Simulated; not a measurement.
# Cu4S8Y4, PBE: a self-consistent calculation at fixed positions

Program: an electronic-structure code (development build), plane waves with its own PAW datasets. The cell is disordered. It was generated, and needn't be a real material.

## Input

Lengths are in Å, energies in eV and positions fractional. Keys for the starting density, mixing and convergence are left out.

```yaml
crystal:
  lattice:
    - [8.165986, 0.014063, 1.063082]
    - [-0.648051, 7.552061, 0.176909]
    - [1.675807, 0.030488, 6.182116]
  atoms:
    - { symbol: Cu, position: [0.790549, 0.698439, 0.912246] }
    - { symbol: Cu, position: [0.588217, 0.367717, 0.066331] }
    - { symbol: Cu, position: [0.70532, 0.939578, 0.407058] }
    - { symbol: Cu, position: [0.896867, 0.265367, 0.260299] }
    - { symbol: S, position: [0.020299, 0.877533, 0.055199] }
    - { symbol: S, position: [0.572415, 0.328521, 0.485107] }
    - { symbol: S, position: [0.327876, 0.527284, 0.619471] }
    - { symbol: S, position: [0.572407, 0.642244, 0.715252] }
    - { symbol: "Y", position: [0.28022, 0.214716, 0.922775] }
    - { symbol: "Y", position: [0.972748, 0.362883, 0.695102] }
    - { symbol: "Y", position: [0.256524, 0.616307, 0.209104] }
    - { symbol: "Y", position: [0.344764, 0.040103, 0.389724] }
    - { symbol: S, position: [0.603093, 0.625738, 0.325425] }
    - { symbol: S, position: [0.652546, 0.047309, 0.922882] }
    - { symbol: S, position: [0.342366, 0.843058, 0.794646] }
    - { symbol: S, position: [0.967339, 0.977258, 0.699385] }
kpoints:
  mp_grid: { grid: [3, 3, 3], shift: [0.0, 0.5, 0.0] }
magnetization:
  spin_polarized: false
scf:
  occupations: { method: fermi_dirac }
  lower_state_search: "off"
hamiltonian:
  pseudopotentials: { kind: paw }
  xc: pbe
basis:
  ecutwfc: 420
```

## Result

- Free energy: -49110.7795 eV per cell, -3069.4237 eV per atom (its zero depends on the PAW datasets)
- Energy extrapolated to zero smearing: -49110.6065 eV per cell
- Valence electrons: 168
- k-points at the start of the run: 14
- Spin: not polarised

Electrons near each atom are the smooth valence density's integral over a sphere (radii in Å: Cu 1.40, S 1.32, Y 1.40). The spheres may overlap, only waves up to 11 Å⁻¹ are summed, and the values aren't ionic charges.

| Atom | Electrons |
|---|---|
| Cu 1 | 18.23 |
| Cu 2 | 18.26 |
| Cu 3 | 18.05 |
| Cu 4 | 18.14 |
| S 5 | 5.09 |
| S 6 | 5.27 |
| S 7 | 5.35 |
| S 8 | 5.25 |
| Y 9 | 8.77 |
| Y 10 | 8.70 |
| Y 11 | 8.70 |
| Y 12 | 8.74 |
| S 13 | 5.32 |
| S 14 | 5.10 |
| S 15 | 5.23 |
| S 16 | 5.18 |

Long-wave Fourier components of the smooth valence density, as its integral over the cell times exp(-iG·r), in electrons:

| h k l | d, Å | Re | Im |
|---|---|---|---|
| 1 0 0 | 7.573 | -11.2 | 34.0 |
| 0 1 0 | 7.552 | -2.46 | -8.68 |
| 0 0 1 | 5.910 | 12.7 | -13.7 |
| 1 0 1 | 5.889 | 10.1 | 8.94 |
| 1 -1 0 | 5.602 | 10.6 | 5.95 |
| 1 1 0 | 5.125 | 1.51 | -2.35 |
| 0 1 1 | 4.744 | -37.0 | -3.83 |
| 1 -1 1 | 4.714 | 26.9 | -16.4 |
| 1 1 1 | 4.577 | 7.60 | -18.9 |
| 0 1 -1 | 4.569 | -1.13 | 3.55 |
| 1 0 -1 | 3.975 | -9.33 | 1.09 |
| 2 0 1 | 3.956 | -6.49 | -0.65 |
| 2 0 0 | 3.787 | -17.2 | 5.74 |
| 0 2 0 | 3.776 | -13.0 | 15.0 |

This state isn't known to be the ground state.
